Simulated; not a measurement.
# Sn2Rb4Au7, PBEsol: a self-consistent calculation at fixed positions

Program: an electronic-structure code (development build), plane waves with its own PAW datasets. The cell is strained, with displaced atoms. It was generated, and needn't be a real material.

## Input

Lengths are in Å, energies in eV and positions fractional. Keys for the starting density, mixing and convergence are left out.

```yaml
crystal:
  lattice:
    - [6.810248, -0.070263, 0.026455]
    - [-3.465974, 5.983539, 0.019632]
    - [-3.387689, 2.072032, 9.603976]
  atoms:
    - { symbol: Sn, position: [0.446655, 0.54742, 0.349192] }
    - { symbol: Sn, position: [0.559782, 0.451637, 0.646631] }
    - { symbol: Rb, position: [0.807229, 0.180575, 0.444415] }
    - { symbol: Rb, position: [0.19355, 0.805367, 0.570951] }
    - { symbol: Au, position: [0.012644, 0.003275, 0.00535] }
    - { symbol: Au, position: [0.772562, 0.207812, 0.773726] }
    - { symbol: Au, position: [0.782831, 0.803151, 0.768281] }
    - { symbol: Au, position: [0.190975, 0.22553, 0.766575] }
    - { symbol: Au, position: [0.199657, 0.768437, 0.230855] }
    - { symbol: Au, position: [0.80628, 0.782898, 0.228977] }
    - { symbol: Au, position: [0.216237, 0.207558, 0.23283] }
    - { symbol: Rb, position: [0.695931, 0.341592, 0.046347] }
    - { symbol: Rb, position: [0.32217, 0.696853, 0.9476] }
kpoints:
  mp_grid: { grid: [3, 3, 2], shift: [0.0, 0.5, 0.0] }
magnetization:
  spin_polarized: false
scf:
  occupations: { method: cold, width: 0.0186 }
  lower_state_search: "off"
hamiltonian:
  pseudopotentials: { kind: paw }
  xc: pbesol
basis:
  ecutwfc: 420
```

## Result

- Free energy: -115820.5733 eV per cell, -8909.2749 eV per atom (its zero depends on the PAW datasets)
- Energy extrapolated to zero smearing: -115820.5731 eV per cell
- Valence electrons: 197
- k-points at the start of the run: 10
- Spin: not polarised

Electrons near each atom are the smooth valence density's integral over a sphere (radii in Å: Sn 1.40, Rb 1.40, Au 1.40). The spheres may overlap, only waves up to 11 Å⁻¹ are summed, and the values aren't ionic charges.

| Atom | Electrons |
|---|---|
| Sn 1 | 12.47 |
| Sn 2 | 12.43 |
| Rb 3 | 7.44 |
| Rb 4 | 7.44 |
| Au 5 | 17.88 |
| Au 6 | 17.88 |
| Au 7 | 17.85 |
| Au 8 | 17.85 |
| Au 9 | 17.88 |
| Au 10 | 17.89 |
| Au 11 | 17.87 |
| Rb 12 | 7.45 |
| Rb 13 | 7.45 |

Long-wave Fourier components of the smooth valence density, as its integral over the cell times exp(-iG·r), in electrons:

| h k l | d, Å | Re | Im |
|---|---|---|---|
| 0 0 1 | 9.606 | 16.1 | 0.18 |
| 1 -1 -1 | 5.837 | 19.7 | 0.88 |
| 0 1 0 | 5.811 | 15.1 | 0.54 |
| 1 0 0 | 5.754 | 19.8 | 0.20 |
| 0 1 1 | 5.519 | 51.4 | 3.10 |
| 1 -1 0 | 5.512 | 50.7 | 0.45 |
| 1 0 -1 | 5.403 | 53.3 | 2.51 |
| 0 0 2 | 4.803 | -62.8 | -1.45 |
| 1 -1 -2 | 4.590 | -5.60 | -0.51 |
| 1 0 1 | 4.573 | -7.35 | -3.15 |
| 0 1 -1 | 4.561 | -7.40 | -1.93 |
| 0 1 2 | 4.162 | 4.45 | -0.32 |
| 1 -1 1 | 4.147 | -0.76 | -3.22 |
| 1 0 -2 | 4.083 | -0.70 | 2.22 |

This state isn't known to be the ground state.
